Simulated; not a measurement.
# Au2Se6Cs2, a composed functional: a self-consistent calculation at fixed positions

Program: an electronic-structure code (development build), plane waves with its own PAW datasets. The cell is strained, with displaced atoms. It was generated, and needn't be a real material. It carries a charge of +2 e.

## Input

Lengths are in Å, energies in eV and positions fractional. Keys for the starting density, mixing and convergence are left out.

```yaml
crystal:
  lattice:
    - [6.567628, 0.058161, -0.16545]
    - [3.221962, -6.842154, -0.252284]
    - [3.105661, -0.148352, -7.042528]
  atoms:
    - { symbol: Au, position: [0.582509, 0.842554, 0.741148] }
    - { symbol: Au, position: [0.429085, 0.141351, 0.253359] }
    - { symbol: Se, position: [0.196764, 0.615929, 0.747335] }
    - { symbol: Se, position: [0.810207, 0.390655, 0.241816] }
    - { symbol: Se, position: [0.811309, 0.824053, 0.944079] }
    - { symbol: Se, position: [0.378148, 0.829274, 0.554017] }
    - { symbol: Se, position: [0.195257, 0.180068, 0.052119] }
    - { symbol: Se, position: [0.631823, 0.180585, 0.434593] }
    - { symbol: Cs, position: [0.14676, 0.708372, 0.250359] }
    - { symbol: Cs, position: [0.853347, 0.291435, 0.746606] }
kpoints:
  mp_grid: { grid: [3, 3, 3], shift: [0.0, 0.0, 0.5] }
magnetization:
  spin_polarized: false
scf:
  occupations: { method: fermi_dirac }
  lower_state_search: "off"
hamiltonian:
  pseudopotentials: { kind: paw }
  xc: { exchange: slater, correlation: none }
total_charge: 2
basis:
  ecutwfc: 420
```

## Result

- Free energy: -67817.9189 eV per cell, -6781.7919 eV per atom (its zero depends on the PAW datasets)
- Energy extrapolated to zero smearing: -67817.8057 eV per cell
- Valence electrons: 150
- k-points at the start of the run: 14
- Spin: not polarised

Electrons near each atom are the smooth valence density's integral over a sphere (radii in Å: Au 1.40, Se 1.40, Cs 1.40). The spheres may overlap, only waves up to 11 Å⁻¹ are summed, and the values aren't ionic charges.

| Atom | Electrons |
|---|---|
| Au 1 | 17.72 |
| Au 2 | 17.71 |
| Se 3 | 14.85 |
| Se 4 | 14.89 |
| Se 5 | 14.82 |
| Se 6 | 14.97 |
| Se 7 | 14.84 |
| Se 8 | 14.96 |
| Cs 9 | 6.59 |
| Cs 10 | 6.59 |

Long-wave Fourier components of the smooth valence density, as the integral over the cell of the density times exp(-iG·r), in electrons:

| h k l | d, Å | Re | Im |
|---|---|---|---|
| 0 0 1 | 6.955 | -0.58 | -0.64 |
| 0 1 0 | 6.864 | 20.4 | 0.91 |
| 1 0 0 | 5.526 | -21.1 | 1.24 |
| 1 1 1 | 5.464 | -24.4 | 1.29 |
| 1 0 1 | 5.440 | 28.5 | 0.59 |
| 1 1 0 | 5.379 | -21.9 | -0.73 |
| 0 1 1 | 5.013 | -50.0 | -1.99 |
| 0 1 -1 | 4.767 | 47.1 | -0.34 |
| 1 0 -1 | 3.700 | 22.6 | -0.67 |
| 1 -1 0 | 3.692 | -31.6 | 0.21 |
| 1 1 2 | 3.682 | -24.8 | 0.96 |
| 1 2 1 | 3.636 | 1.07 | 3.75 |
| 1 0 2 | 3.623 | -19.0 | -1.47 |
| 1 -1 1 | 3.615 | -0.79 | 2.16 |

This state isn't known to be the ground state.
